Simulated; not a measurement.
# Pt5OAg, PBE: a self-consistent calculation at fixed positions

Program: an electronic-structure code (development build), plane waves with its own PAW datasets. The cell is a known structure type with other elements put in, at an estimated volume. It was generated, and needn't be a real material.

## Input

Lengths are in Å, energies in eV and positions fractional. Keys for the starting density, mixing and convergence are left out.

```yaml
crystal:
  lattice:
    - [3.887593, 0.0, 0.0]
    - [0.0, 3.887593, 0.0]
    - [0.0, 0.0, 7.013946]
  atoms:
    - { symbol: Pt, position: [0.0, 0.5, 0.27938] }
    - { symbol: Pt, position: [0.5, 0.0, 0.27938] }
    - { symbol: Pt, position: [0.0, 0.5, 0.72062] }
    - { symbol: Pt, position: [0.5, 0.0, 0.72062] }
    - { symbol: Pt, position: [0.0, 0.0, 0.0] }
    - { symbol: O, position: [0.0, 0.0, 0.5] }
    - { symbol: Ag, position: [0.5, 0.5, 0.0] }
kpoints:
  mp_grid: { grid: [5, 5, 3], shift: [0.0, 0.0, 0.0] }
magnetization:
  spin_polarized: false
scf:
  occupations: { method: fermi_dirac, width: 0.113 }
  lower_state_search: "off"
hamiltonian:
  pseudopotentials: { kind: paw }
  xc: pbe
basis:
  ecutwfc: 420
```

## Result

- Free energy: -70768.1359 eV per cell, -10109.7337 eV per atom (its zero depends on the PAW datasets)
- Energy extrapolated to zero smearing: -70767.9753 eV per cell
- Valence electrons: 115
- k-points at the start of the run: 12
- Spin: not polarised

Electrons near each atom are the smooth valence density's integral over a sphere (radii in Å: Pt 1.40, O 0.95, Ag 1.40). The spheres may overlap, only waves up to 11 Å⁻¹ are summed, and the values aren't ionic charges.

| Atom | Electrons |
|---|---|
| Pt 1 | 16.92 |
| Pt 2 | 16.92 |
| Pt 3 | 16.92 |
| Pt 4 | 16.92 |
| Pt 5 | 17.06 |
| O 6 | 5.40 |
| Ag 7 | 18.44 |

Long-wave Fourier components of the smooth valence density, as its integral over the cell times exp(-iG·r), in electrons:

| h k l | d, Å | Re | Im |
|---|---|---|---|
| 0 0 1 | 7.014 | 16.2 | 0.00 |
| 0 1 0 | 3.888 | 3.26 | 0.00 |
| 1 0 0 | 3.888 | 3.26 | 0.00 |
| 0 0 2 | 3.507 | -14.9 | 0.00 |
| 0 1 1 | 3.400 | -6.31 | 0.00 |
| 0 1 -1 | 3.400 | -6.31 | 0.00 |
| 1 0 1 | 3.400 | -6.31 | 0.00 |
| 1 0 -1 | 3.400 | -6.31 | 0.00 |
| 1 1 0 | 2.749 | -13.9 | 0.00 |
| 1 -1 0 | 2.749 | -13.9 | 0.00 |
| 0 1 2 | 2.604 | 1.98 | 0.00 |
| 0 1 -2 | 2.604 | 1.98 | 0.00 |
| 1 0 2 | 2.604 | 1.98 | 0.00 |
| 1 0 -2 | 2.604 | 1.98 | 0.00 |

This state isn't known to be the ground state.
